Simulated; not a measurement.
# Ge2Lu, a composed functional: a self-consistent calculation at fixed positions

Program: an electronic-structure code (development build), plane waves with its own PAW datasets. The cell is a known structure type with other elements put in, at an estimated volume, with no exact symmetry. It was generated, and needn't be a real material.

## Input

Lengths are in Å, energies in eV and positions fractional. Keys for the starting density, mixing and convergence are left out.

```yaml
crystal:
  lattice:
    - [3.97553591, 0.06394245, -0.08851409]
    - [-1.93239237, 3.37483285, 0.07660027]
    - [-0.09561339, 0.04034287, 4.13694127]
  atoms:
    - { symbol: Ge, position: [0.332647, 0.660249, 0.489791] }
    - { symbol: Ge, position: [0.664357, 0.316137, 0.508785] }
    - { symbol: Lu, position: [0.005899, 0.988386, 0.007897] }
kpoints:
  mp_grid: { grid: [5, 5, 4], shift: [0.0, 0.0, 0.0] }
magnetization:
  spin_polarized: false
scf:
  occupations: { method: tetrahedron }
  lower_state_search: "off"
hamiltonian:
  pseudopotentials: { kind: paw }
  xc: { exchange: { slater: 0.88, b88: 0.12 }, correlation: vwn5 }
basis:
  ecutwfc: 420
```

## Result

- Free energy: -22999.3478 eV per cell, -7666.4493 eV per atom (its zero depends on the PAW datasets)
- Valence electrons: 53
- k-points at the start of the run: 51
- Spin: not polarised

Electrons near each atom are the smooth valence density's integral over a sphere (radii in Å: Ge 1.40, Lu 1.40). The spheres may overlap, only waves up to 11 Å⁻¹ are summed, and the values aren't ionic charges.

| Atom | Electrons |
|---|---|
| Ge 1 | 13.49 |
| Ge 2 | 13.48 |
| Lu 3 | 22.97 |

Long-wave Fourier components of the smooth valence density, as the integral over the cell of the density times exp(-iG·r), in electrons:

| h k l | d, Å | Re | Im |
|---|---|---|---|
| 0 0 1 | 4.133 | -2.51 | -1.10 |
| 1 0 0 | 3.481 | 7.97 | -0.79 |
| 0 1 0 | 3.405 | 8.57 | 0.61 |
| 1 -1 0 | 3.382 | 7.34 | -1.31 |
| 1 0 -1 | 2.702 | 26.2 | 0.26 |
| 1 -1 -1 | 2.683 | 24.5 | -1.56 |
| 0 1 1 | 2.655 | 25.2 | 1.10 |
| 1 0 1 | 2.624 | 23.7 | -1.25 |
| 0 1 -1 | 2.602 | 22.9 | 2.43 |
| 1 -1 1 | 2.557 | 25.3 | -3.06 |
| 0 0 2 | 2.067 | 27.7 | -1.14 |
| 1 1 0 | 1.999 | 27.1 | 1.67 |
| 2 -1 0 | 1.985 | 26.8 | -2.63 |
| 1 -2 0 | 1.943 | 26.0 | -4.18 |

This state isn't known to be the ground state.
